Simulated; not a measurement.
# F8Zn4, PBE: a self-consistent calculation at fixed positions

Program: an electronic-structure code (development build), plane waves with its own PAW datasets. The cell is a crystal's, with a point defect. It was generated, and needn't be a real material.

## Input

Lengths are in Å, energies in eV and positions fractional. Keys for the starting density, mixing and convergence are left out.

```yaml
crystal:
  lattice:
    - [5.907304, 0.092675, 0.016749]
    - [-2.873393, 5.293145, -0.19848]
    - [-0.013522, -1.953225, 4.549861]
  atoms:
    - { symbol: F, position: [0.012845, 0.990961, 0.969697] }
    - { symbol: Zn, position: [0.011443, 0.523918, 0.012188] }
    - { symbol: Zn, position: [0.485661, 0.00807, 0.02227] }
    - { symbol: Zn, position: [0.478613, 0.485452, 0.996517] }
    - { symbol: F, position: [0.106114, 0.269623, 0.792451] }
    - { symbol: Zn, position: [0.139927, 0.80331, 0.79355] }
    - { symbol: F, position: [0.60392, 0.202388, 0.712341] }
    - { symbol: F, position: [0.611102, 0.755093, 0.753519] }
    - { symbol: F, position: [0.354773, 0.255837, 0.27055] }
    - { symbol: F, position: [0.395953, 0.805855, 0.282763] }
    - { symbol: F, position: [0.897149, 0.275515, 0.270996] }
    - { symbol: F, position: [0.889308, 0.722364, 0.240625] }
kpoints:
  mp_grid: { grid: [4, 4, 4], shift: [0.5, 0.5, 0.5] }
magnetization:
  spin_polarized: false
scf:
  occupations: { method: fermi_dirac }
  lower_state_search: "off"
hamiltonian:
  pseudopotentials: { kind: paw }
  xc: pbe
basis:
  ecutwfc: 420
```

## Result

- Free energy: -19735.4285 eV per cell, -1644.6190 eV per atom (its zero depends on the PAW datasets)
- Energy extrapolated to zero smearing: -19735.4108 eV per cell
- Valence electrons: 104
- k-points at the start of the run: 32
- Spin: not polarised

Electrons near each atom are the smooth valence density's integral over a sphere (radii in Å: F 0.96, Zn 1.40). The spheres may overlap, only waves up to 11 Å⁻¹ are summed, and the values aren't ionic charges.

| Atom | Electrons |
|---|---|
| F 1 | 6.78 |
| Zn 2 | 12.27 |
| Zn 3 | 11.92 |
| Zn 4 | 11.15 |
| F 5 | 6.70 |
| Zn 6 | 12.59 |
| F 7 | 6.64 |
| F 8 | 6.61 |
| F 9 | 6.65 |
| F 10 | 6.68 |
| F 11 | 6.63 |
| F 12 | 6.73 |

Long-wave Fourier components of the smooth valence density, as its integral over the cell times exp(-iG·r), in electrons:

| h k l | d, Å | Re | Im |
|---|---|---|---|
| 1 0 0 | 5.109 | -1.14 | -8.29 |
| 1 -1 0 | 4.971 | -8.41 | -5.83 |
| 0 1 0 | 4.830 | 0.97 | 3.33 |
| 0 0 1 | 4.477 | 35.9 | 2.21 |
| 0 1 -1 | 4.333 | 0.16 | -1.11 |
| 1 0 -1 | 3.806 | -0.35 | -7.27 |
| 1 -1 1 | 3.778 | -1.66 | -1.46 |
| 1 0 1 | 3.052 | 3.58 | -4.34 |
| 1 -1 -1 | 3.006 | -0.97 | -5.04 |
| 1 1 -1 | 2.973 | 0.21 | -5.89 |
| 2 -1 0 | 2.953 | -6.22 | -3.57 |
| 1 -2 1 | 2.905 | 0.44 | -0.46 |
| 1 1 0 | 2.864 | -4.67 | 0.29 |
| 1 -2 0 | 2.791 | -13.6 | -1.20 |

This state isn't known to be the ground state.
